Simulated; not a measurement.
# Lu2Sn2Au2, a composed functional: a self-consistent calculation at fixed positions

Program: an electronic-structure code (development build), plane waves with its own PAW datasets. The cell is a known structure type with other elements put in, then strained and with its atoms displaced. It was generated, and needn't be a real material.

## Input

Lengths are in Å, energies in eV and positions fractional. Keys for the starting density, mixing and convergence are left out.

```yaml
crystal:
  lattice:
    - [2.265735, 3.921138, -0.053692]
    - [-2.256695, 3.915919, -0.023573]
    - [-0.050475, -0.07476, 7.655348]
  atoms:
    - { symbol: Lu, position: [0.916128, 0.003634, 0.977585] }
    - { symbol: Lu, position: [0.020234, 0.024059, 0.497026] }
    - { symbol: Sn, position: [0.352244, 0.303686, 0.290725] }
    - { symbol: Sn, position: [0.26008, 0.35793, 0.684806] }
    - { symbol: Au, position: [0.581568, 0.727107, 0.258247] }
    - { symbol: Au, position: [0.643271, 0.730563, 0.788715] }
kpoints:
  mp_grid: { grid: [5, 5, 3], shift: [0.0, 0.0, 0.0] }
magnetization:
  spin_polarized: false
scf:
  occupations: { method: fermi_dirac }
  lower_state_search: "off"
hamiltonian:
  pseudopotentials: { kind: paw }
  xc: { exchange: r2scan, correlation: pbe }
basis:
  ecutwfc: 500
```

## Result

- Free energy: -67884.2994 eV per cell, -11314.0499 eV per atom (its zero depends on the PAW datasets)
- Energy extrapolated to zero smearing: -67884.2751 eV per cell
- Valence electrons: 116
- k-points at the start of the run: 38
- Spin: not polarised

Electrons near each atom are the smooth valence density's integral over a sphere (radii in Å: Lu 1.40, Sn 1.40, Au 1.40). The spheres may overlap, only waves up to 11 Å⁻¹ are summed, and the values aren't ionic charges.

| Atom | Electrons |
|---|---|
| Lu 1 | 22.77 |
| Lu 2 | 22.97 |
| Sn 3 | 12.71 |
| Sn 4 | 12.59 |
| Au 5 | 18.17 |
| Au 6 | 18.11 |

Long-wave Fourier components of the smooth valence density, as the integral over the cell of the density times exp(-iG·r), in electrons:

| h k l | d, Å | Re | Im |
|---|---|---|---|
| 0 0 1 | 7.654 | -5.20 | 1.71 |
| 1 0 0 | 3.920 | 8.48 | 7.55 |
| 1 1 0 | 3.918 | 7.85 | -4.42 |
| 0 1 0 | 3.913 | 25.6 | 7.69 |
| 0 0 2 | 3.827 | -3.53 | 11.8 |
| 1 0 -1 | 3.520 | 1.30 | 9.17 |
| 1 1 -1 | 3.516 | 3.10 | 11.6 |
| 0 1 1 | 3.486 | 1.27 | 10.2 |
| 0 1 -1 | 3.482 | 4.25 | 9.74 |
| 1 1 1 | 3.460 | -2.67 | 4.38 |
| 1 0 1 | 3.459 | -6.00 | 29.5 |
| 1 0 -2 | 2.768 | 58.7 | 5.00 |
| 1 1 -2 | 2.765 | 44.1 | 8.26 |
| 0 1 2 | 2.738 | 32.8 | -5.98 |

This state isn't known to be the ground state.
